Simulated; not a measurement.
# Rb2MoNaF6, PBE: a self-consistent calculation at fixed positions

Program: an electronic-structure code (development build), plane waves with its own PAW datasets. The cell is strained, with displaced atoms. It was generated, and needn't be a real material.

## Input

Lengths are in Å, energies in eV and positions fractional. Keys for the starting density, mixing and convergence are left out.

```yaml
crystal:
  lattice:
    - [0.062993, 4.294944, 4.311604]
    - [4.450669, -0.015179, 4.389776]
    - [4.262431, 4.184878, 0.173059]
  atoms:
    - { symbol: Rb, position: [0.223027, 0.224066, 0.290069] }
    - { symbol: Rb, position: [0.740763, 0.759538, 0.734588] }
    - { symbol: Mo, position: [0.985819, 0.974884, 0.031147] }
    - { symbol: Na, position: [0.516745, 0.522218, 0.458253] }
    - { symbol: F, position: [0.796285, 0.216957, 0.250389] }
    - { symbol: F, position: [0.239124, 0.79079, 0.258954] }
    - { symbol: F, position: [0.261395, 0.784285, 0.707788] }
    - { symbol: F, position: [0.766512, 0.245388, 0.780477] }
    - { symbol: F, position: [0.257675, 0.248957, 0.73264] }
    - { symbol: F, position: [0.780152, 0.740608, 0.224502] }
kpoints:
  mp_grid: { grid: [4, 4, 4], shift: [0.5, 0.5, 0.5] }
magnetization:
  spin_polarized: false
scf:
  occupations: { method: fermi_dirac }
  lower_state_search: "off"
hamiltonian:
  pseudopotentials: { kind: paw }
  xc: pbe
basis:
  ecutwfc: 420
```

## Result

- Free energy: -17834.5006 eV per cell, -1783.4501 eV per atom (its zero depends on the PAW datasets)
- Energy extrapolated to zero smearing: -17834.3041 eV per cell
- Valence electrons: 83
- k-points at the start of the run: 32
- Spin: not polarised

Electrons near each atom are the smooth valence density's integral over a sphere (radii in Å: Rb 1.40, Mo 1.40, Na 1.40, F 0.96). The spheres may overlap, only waves up to 11 Å⁻¹ are summed, and the values aren't ionic charges.

| Atom | Electrons |
|---|---|
| Rb 1 | 7.50 |
| Rb 2 | 7.47 |
| Mo 3 | 12.85 |
| Na 4 | 8.67 |
| F 5 | 6.73 |
| F 6 | 6.73 |
| F 7 | 6.70 |
| F 8 | 6.72 |
| F 9 | 6.68 |
| F 10 | 6.78 |

Long-wave Fourier components of the smooth valence density, as its integral over the cell times exp(-iG·r), in electrons:

| h k l | d, Å | Re | Im |
|---|---|---|---|
| 0 1 0 | 5.045 | 8.70 | 2.55 |
| 1 1 1 | 5.023 | 3.09 | 0.36 |
| 1 0 0 | 4.927 | 7.08 | 1.27 |
| 0 0 1 | 4.759 | 0.15 | -4.03 |
| 0 1 1 | 4.318 | 17.8 | -1.65 |
| 1 1 0 | 4.258 | 17.8 | -4.14 |
| 1 0 1 | 4.245 | 18.1 | 1.03 |
| 1 2 1 | 3.125 | 11.4 | -2.24 |
| 1 -1 0 | 3.074 | 12.8 | -0.60 |
| 2 1 1 | 3.042 | 11.7 | 3.43 |
| 1 1 2 | 2.982 | 11.9 | 6.06 |
| 0 1 -1 | 2.971 | 9.66 | 0.68 |
| 1 0 -1 | 2.946 | 11.1 | 8.51 |
| 0 2 1 | 2.656 | -1.57 | -0.37 |

This state isn't known to be the ground state.
